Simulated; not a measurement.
# Au3CrS2Te2Na2, a composed functional: a self-consistent calculation at fixed positions

Program: an electronic-structure code (development build), plane waves with its own PAW datasets. The cell is a stack of two films. It was generated, and needn't be a real material.

## Input

Lengths are in Å, energies in eV and positions fractional. Keys for the starting density, mixing and convergence are left out.

```yaml
crystal:
  lattice:
    - [3.979625, 0.008668, 0.010778]
    - [-0.017972, -8.338978, 0.052714]
    - [0.020048, -0.047288, 7.430869]
  atoms:
    - { symbol: Au, position: [0.544298, 0.325314, 0.043641] }
    - { symbol: Cr, position: [0.553516, 0.829137, 0.067642] }
    - { symbol: S, position: [0.059777, 0.743936, 0.219538] }
    - { symbol: S, position: [0.537014, 0.077976, 0.164787] }
    - { symbol: Te, position: [0.778932, 0.164958, 0.460339] }
    - { symbol: Te, position: [0.78374, 0.66431, 0.881935] }
    - { symbol: Au, position: [0.768825, 0.665743, 0.455444] }
    - { symbol: Au, position: [0.770526, 0.167169, 0.865131] }
    - { symbol: Na, position: [0.283501, 0.423091, 0.661193] }
    - { symbol: Na, position: [0.278289, 0.914311, 0.649686] }
kpoints:
  mp_grid: { grid: [5, 2, 3], shift: [0.0, 0.5, 0.0] }
magnetization:
  spin_polarized: false
scf:
  occupations: { method: methfessel_paxton, width: 0.0446 }
  lower_state_search: "off"
hamiltonian:
  pseudopotentials: { kind: paw }
  xc: { exchange: { rpbe: 0.77, slater: 0.23 }, correlation: pbesol }
basis:
  ecutwfc: 420
```

## Result

- Free energy: -61283.3575 eV per cell, -6128.3358 eV per atom (its zero depends on the PAW datasets)
- Energy extrapolated to zero smearing: -61283.3572 eV per cell
- Valence electrons: 133
- k-points at the start of the run: 15
- Spin: not polarised

Electrons near each atom are the smooth valence density's integral over a sphere (radii in Å: Au 1.40, Cr 1.40, S 1.32, Te 1.40, Na 1.40). The spheres may overlap, only waves up to 11 Å⁻¹ are summed, and the values aren't ionic charges.

| Atom | Electrons |
|---|---|
| Au 1 | 18.46 |
| Cr 2 | 13.84 |
| S 3 | 5.54 |
| S 4 | 5.60 |
| Te 5 | 14.05 |
| Te 6 | 14.32 |
| Au 7 | 17.89 |
| Au 8 | 18.39 |
| Na 9 | 8.25 |
| Na 10 | 8.24 |

Long-wave Fourier components of the smooth valence density, as its integral over the cell times exp(-iG·r), in electrons:

| h k l | d, Å | Re | Im |
|---|---|---|---|
| 0 1 0 | 8.338 | 2.34 | -1.11 |
| 0 0 1 | 7.430 | 14.3 | 8.59 |
| 0 1 1 | 5.583 | 8.59 | -10.4 |
| 0 1 -1 | 5.513 | -5.44 | -5.93 |
| 0 2 0 | 4.169 | -34.4 | -15.8 |
| 1 0 0 | 3.980 | -18.9 | 43.5 |
| 0 0 2 | 3.715 | 29.1 | 4.51 |
| 0 2 1 | 3.656 | -10.0 | 22.9 |
| 0 2 -1 | 3.616 | -17.0 | 9.27 |
| 1 -1 0 | 3.598 | -3.97 | -6.91 |
| 1 1 0 | 3.585 | 0.58 | 8.31 |
| 1 0 1 | 3.516 | -18.6 | 14.7 |
| 1 0 -1 | 3.500 | -23.7 | 1.43 |
| 0 1 2 | 3.410 | -2.62 | -5.09 |

This state isn't known to be the ground state.
